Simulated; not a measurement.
# SbBa2O6La, r2SCANh: a self-consistent calculation at fixed positions

Program: an electronic-structure code (development build), plane waves with its own PAW datasets. The cell is a known structure type with other elements put in, at an estimated volume. It was generated, and needn't be a real material.

## Input

Lengths are in Å, energies in eV and positions fractional. Keys for the starting density, mixing and convergence are left out.

```yaml
crystal:
  lattice:
    - [0.0, 4.263853, 4.263853]
    - [4.263853, 0.0, 4.263853]
    - [4.263853, 4.263853, 0.0]
  atoms:
    - { symbol: Sb, position: [0.0, 0.0, 0.0] }
    - { symbol: Ba, position: [0.25, 0.25, 0.25] }
    - { symbol: Ba, position: [0.75, 0.75, 0.75] }
    - { symbol: O, position: [0.765, 0.235, 0.235] }
    - { symbol: O, position: [0.235, 0.765, 0.235] }
    - { symbol: O, position: [0.235, 0.765, 0.765] }
    - { symbol: O, position: [0.765, 0.235, 0.765] }
    - { symbol: O, position: [0.235, 0.235, 0.765] }
    - { symbol: O, position: [0.765, 0.765, 0.235] }
    - { symbol: La, position: [0.5, 0.5, 0.5] }
kpoints:
  mp_grid: { grid: [2, 2, 2], shift: [0, 0, 0] }
magnetization:
  spin_polarized: false
scf:
  occupations: { method: fermi_dirac }
hamiltonian:
  pseudopotentials: { kind: paw }
  xc: r2scanh
basis:
  ecutwfc: 500
```

## Result

The hybrid ran on the mesh above. Its free energy and density were then corrected to a 4×4×4 mesh, by adding the change that an r2SCAN run showed between the two meshes.

- Free energy: -28115.8303 eV per cell, -2811.5830 eV per atom (its zero depends on the PAW datasets)
- Valence electrons: 82
- k-points at the start of the run: 3
- Spin: not polarised

Electrons near each atom are the smooth valence density's integral over a sphere (radii in Å: Sb 1.40, Ba 1.40, O 0.95, La 1.40). The spheres may overlap, only waves up to 11 Å⁻¹ are summed, and the values aren't ionic charges.

| Atom | Electrons |
|---|---|
| Sb 1 | 13.85 |
| Ba 2 | 7.32 |
| Ba 3 | 7.32 |
| O 4 | 5.77 |
| O 5 | 5.77 |
| O 6 | 5.77 |
| O 7 | 5.77 |
| O 8 | 5.77 |
| O 9 | 5.77 |
| La 10 | 8.57 |

Long-wave Fourier components of the smooth valence density, as the integral over the cell of the density times exp(-iG·r), in electrons:

| h k l | d, Å | Re | Im |
|---|---|---|---|
| 0 0 1 | 4.923 | 7.55 | 0.00 |
| 0 1 0 | 4.923 | 7.55 | 0.00 |
| 1 0 0 | 4.923 | 7.55 | 0.00 |
| 1 1 1 | 4.923 | 7.55 | 0.00 |
| 0 1 1 | 4.264 | 17.1 | 0.00 |
| 1 0 1 | 4.264 | 17.1 | 0.00 |
| 1 1 0 | 4.264 | 17.1 | 0.00 |
| 0 1 -1 | 3.015 | 10.8 | 0.00 |
| 1 0 -1 | 3.015 | 10.8 | 0.00 |
| 1 1 2 | 3.015 | 10.8 | 0.00 |
| 1 2 1 | 3.015 | 10.8 | 0.00 |
| 1 -1 0 | 3.015 | 10.8 | 0.00 |
| 2 1 1 | 3.015 | 10.8 | 0.00 |
| 0 1 2 | 2.571 | 3.88 | 0.00 |

This state isn't known to be the ground state.
